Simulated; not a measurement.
# Sr2MoTeO6, a composed functional: a self-consistent calculation at fixed positions

Program: an electronic-structure code (development build), plane waves with its own PAW datasets. The cell is a known structure type with other elements put in, at an estimated volume. It was generated, and needn't be a real material.

## Input

Lengths are in Å, energies in eV and positions fractional. Keys for the starting density, mixing and convergence are left out.

```yaml
crystal:
  lattice:
    - [0.0, 5.854254, 0.0]
    - [5.854254, 0.0, 0.0]
    - [2.927127, 2.927127, -4.153465]
  atoms:
    - { symbol: Sr, position: [0.75, 0.25, 0.5] }
    - { symbol: Sr, position: [0.25, 0.75, 0.5] }
    - { symbol: Mo, position: [0.5, 0.5, 0.0] }
    - { symbol: Te, position: [0.0, 0.0, 0.0] }
    - { symbol: O, position: [0.235, 0.235, 0.53] }
    - { symbol: O, position: [0.765, 0.765, 0.47] }
    - { symbol: O, position: [0.248, 0.248, 0.0] }
    - { symbol: O, position: [0.248, 0.752, 0.0] }
    - { symbol: O, position: [0.752, 0.752, 0.0] }
    - { symbol: O, position: [0.752, 0.248, 0.0] }
kpoints:
  mp_grid: { grid: [4, 4, 4], shift: [0.0, 0.0, 0.0] }
magnetization:
  spin_polarized: false
scf:
  occupations: { method: fermi_dirac }
  lower_state_search: "off"
hamiltonian:
  pseudopotentials: { kind: paw }
  xc: { exchange: r2scan, correlation: pbesol }
basis:
  ecutwfc: 500
```

## Result

- Free energy: -22526.4885 eV per cell, -2252.6488 eV per atom (its zero depends on the PAW datasets)
- Energy extrapolated to zero smearing: -22526.3429 eV per cell
- Valence electrons: 86
- k-points at the start of the run: 13
- Spin: not polarised

Electrons near each atom are the smooth valence density's integral over a sphere (radii in Å: Sr 1.40, Mo 1.40, Te 1.40, O 0.95). The spheres may overlap, only waves up to 11 Å⁻¹ are summed, and the values aren't ionic charges.

| Atom | Electrons |
|---|---|
| Sr 1 | 7.93 |
| Sr 2 | 7.93 |
| Mo 3 | 12.66 |
| Te 4 | 14.73 |
| O 5 | 5.77 |
| O 6 | 5.77 |
| O 7 | 5.75 |
| O 8 | 5.75 |
| O 9 | 5.75 |
| O 10 | 5.75 |

Long-wave Fourier components of the smooth valence density, as its integral over the cell times exp(-iG·r), in electrons:

| h k l | d, Å | Re | Im |
|---|---|---|---|
| 0 1 0 | 4.785 | 2.96 | 0.00 |
| 0 1 1 | 4.785 | 2.96 | 0.00 |
| 1 0 0 | 4.785 | 2.96 | 0.00 |
| 1 0 1 | 4.785 | 2.96 | 0.00 |
| 0 0 1 | 4.154 | 19.5 | 0.00 |
| 1 1 1 | 4.140 | 19.4 | 0.00 |
| 1 -1 0 | 4.140 | 19.4 | 0.00 |
| 1 1 0 | 2.932 | 16.6 | 0.00 |
| 1 1 2 | 2.932 | 16.6 | 0.00 |
| 1 -1 1 | 2.932 | 16.6 | 0.00 |
| 1 -1 -1 | 2.932 | 16.6 | 0.00 |
| 0 2 1 | 2.927 | 16.4 | 0.00 |
| 2 0 1 | 2.927 | 16.4 | 0.00 |
| 0 1 2 | 2.503 | -0.37 | 0.00 |

This state isn't known to be the ground state.
